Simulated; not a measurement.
# Ca2Ni2Ge2H2, LDA with spin-orbit coupling: a self-consistent calculation at fixed positions

Program: an electronic-structure code (development build), plane waves with its own PAW datasets. The cell is strained, with displaced atoms. It was generated, and needn't be a real material.

## Input

Lengths are in Å, energies in eV and positions fractional. Keys for the starting density, mixing and convergence are left out.

```yaml
crystal:
  lattice:
    - [4.105978, -0.000853, 0.002376]
    - [-0.000853, 4.103641, -0.002244]
    - [0.004609, -0.004351, 7.951034]
  atoms:
    - { symbol: Ca, position: [0.208441, 0.243254, 0.183747] }
    - { symbol: Ca, position: [0.705286, 0.776783, 0.804914] }
    - { symbol: Ni, position: [0.789432, 0.226839, 0.483175], spin: 2, spin_axis: [0.00058, -0.00055, 1.0] }
    - { symbol: Ni, position: [0.311576, 0.818874, 0.483566], spin: 2, spin_axis: [0.00058, -0.00055, 1.0] }
    - { symbol: Ge, position: [0.258295, 0.228603, 0.63598] }
    - { symbol: Ge, position: [0.767756, 0.705029, 0.366716] }
    - { symbol: H, position: [0.801238, 0.164548, 0.994139] }
    - { symbol: H, position: [0.303959, 0.758185, 0.9741] }
kpoints:
  mp_grid: { grid: [5, 5, 3], shift: [0.0, 0.0, 0.5] }
magnetization:
  noncollinear: true
  spin_orbit: true
scf:
  occupations: { method: gaussian, width: 0.0121 }
hamiltonian:
  pseudopotentials: { kind: paw_fr }
  xc: lda
basis:
  ecutwfc: 420
```

## Result

- Free energy: -23558.2968 eV per cell, -2944.7871 eV per atom (its zero depends on the PAW datasets)
- Energy extrapolated to zero smearing: -23558.2967 eV per cell
- Valence electrons: 86
- k-points at the start of the run: 75
- Spin: spinor wavefunctions, with every site's spin moment under 0.01 μB

Electrons near each atom are the smooth valence density's integral over a sphere (radii in Å: Ca 1.40, Ni 1.38, Ge 1.40, H 0.66). The spheres may overlap, only waves up to 11 Å⁻¹ are summed, and the values aren't ionic charges.

| Atom | Electrons |
|---|---|
| Ca 1 | 8.39 |
| Ca 2 | 8.44 |
| Ni 3 | 18.02 |
| Ni 4 | 18.18 |
| Ge 5 | 13.30 |
| Ge 6 | 13.42 |
| H 7 | 0.60 |
| H 8 | 0.60 |

Long-wave Fourier components of the smooth valence density, as its integral over the cell times exp(-iG·r), in electrons:

| h k l | d, Å | Re | Im |
|---|---|---|---|
| 0 0 1 | 7.951 | -43.1 | -3.00 |
| 1 0 0 | 4.106 | -1.53 | 0.58 |
| 0 1 0 | 4.104 | 9.07 | -1.58 |
| 0 0 2 | 3.975 | 19.0 | 6.07 |
| 1 0 1 | 3.650 | 6.18 | -5.57 |
| 0 1 -1 | 3.648 | -9.71 | -2.29 |
| 1 0 -1 | 3.647 | -3.02 | 3.27 |
| 0 1 1 | 3.645 | -2.88 | 4.17 |
| 1 -1 0 | 2.903 | 1.30 | 3.48 |
| 1 1 0 | 2.902 | -5.55 | -16.0 |
| 1 0 2 | 2.858 | -27.2 | -0.38 |
| 0 1 -2 | 2.857 | 32.4 | 0.75 |
| 1 0 -2 | 2.854 | 24.1 | 1.26 |
| 0 1 2 | 2.854 | -18.3 | -3.00 |

This state isn't known to be the ground state.
